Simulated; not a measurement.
# Co8Sc4Sn4, PBE: a self-consistent calculation at fixed positions

Program: an electronic-structure code (development build), plane waves with its own PAW datasets. The cell is strained, with displaced atoms. It was generated, and needn't be a real material.

## Input

Lengths are in Å, energies in eV and positions fractional. Keys for the starting density, mixing and convergence are left out.

```yaml
crystal:
  lattice:
    - [-3.071766, 6.271254, 3.222039]
    - [3.069607, -3.027638, 6.22594]
    - [3.165193, 3.170517, 0.023647]
  atoms:
    - { symbol: Co, position: [0.126143, 0.181287, 0.431463] }
    - { symbol: Co, position: [0.127075, 0.683913, 0.949176] }
    - { symbol: Co, position: [0.628549, 0.935079, 0.180134] }
    - { symbol: Co, position: [0.62361, 0.441189, 0.700741] }
    - { symbol: Co, position: [0.37667, 0.56063, 0.320921] }
    - { symbol: Co, position: [0.372887, 0.05735, 0.80569] }
    - { symbol: Co, position: [0.886471, 0.307065, 0.04721] }
    - { symbol: Co, position: [0.880378, 0.81066, 0.553824] }
    - { symbol: Sc, position: [0.255018, 0.372618, 0.871841] }
    - { symbol: Sc, position: [0.251887, 0.879816, 0.369216] }
    - { symbol: Sc, position: [0.741307, 0.122283, 0.634774] }
    - { symbol: Sc, position: [0.750244, 0.623596, 0.124977] }
    - { symbol: Sn, position: [0.997818, 0.998656, 0.004694] }
    - { symbol: Sn, position: [0.993761, 0.500208, 0.504147] }
    - { symbol: Sn, position: [0.504345, 0.754815, 0.747322] }
    - { symbol: Sn, position: [0.497724, 0.251079, 0.254049] }
kpoints:
  mp_grid: { grid: [3, 3, 4], shift: [0.5, 0.5, 0.0] }
magnetization:
  spin_polarized: false
scf:
  occupations: { method: fermi_dirac }
  lower_state_search: "off"
hamiltonian:
  pseudopotentials: { kind: paw }
  xc: pbe
basis:
  ecutwfc: 420
```

## Result

- Free energy: -73654.9117 eV per cell, -4603.4320 eV per atom (its zero depends on the PAW datasets)
- Energy extrapolated to zero smearing: -73654.6319 eV per cell
- Valence electrons: 236
- k-points at the start of the run: 19
- Spin: not polarised

Electrons near each atom are the smooth valence density's integral over a sphere (radii in Å: Co 1.39, Sc 1.40, Sn 1.40). The spheres may overlap, only waves up to 11 Å⁻¹ are summed, and the values aren't ionic charges.

| Atom | Electrons |
|---|---|
| Co 1 | 16.72 |
| Co 2 | 16.70 |
| Co 3 | 16.76 |
| Co 4 | 16.74 |
| Co 5 | 16.70 |
| Co 6 | 16.77 |
| Co 7 | 16.71 |
| Co 8 | 16.75 |
| Sc 9 | 9.76 |
| Sc 10 | 9.77 |
| Sc 11 | 9.73 |
| Sc 12 | 9.74 |
| Sn 13 | 12.46 |
| Sn 14 | 12.43 |
| Sn 15 | 12.45 |
| Sn 16 | 12.43 |

Long-wave Fourier components of the smooth valence density, as the integral over the cell of the density times exp(-iG·r), in electrons:

| h k l | d, Å | Re | Im |
|---|---|---|---|
| 0 1 0 | 7.484 | 1.13 | 0.72 |
| 1 0 0 | 7.257 | 0.18 | -0.54 |
| 1 -1 0 | 5.660 | 1.86 | -0.08 |
| 1 1 0 | 4.853 | -0.97 | -0.85 |
| 1 0 1 | 4.290 | -0.65 | -0.75 |
| 0 0 1 | 4.272 | 1.28 | 0.52 |
| 0 1 1 | 3.798 | 1.53 | -2.26 |
| 1 -1 1 | 3.782 | -1.71 | 0.07 |
| 0 2 0 | 3.742 | 2.02 | -0.53 |
| 1 1 1 | 3.664 | 10.9 | -0.67 |
| 2 0 0 | 3.629 | 10.3 | 0.45 |
| 0 1 -1 | 3.628 | 5.94 | 0.18 |
| 1 -2 0 | 3.554 | 6.32 | 1.07 |
| 2 -1 0 | 3.480 | -2.40 | 0.17 |

This state isn't known to be the ground state. Spin polarisation was switched off, and a magnetic state may lie much lower.
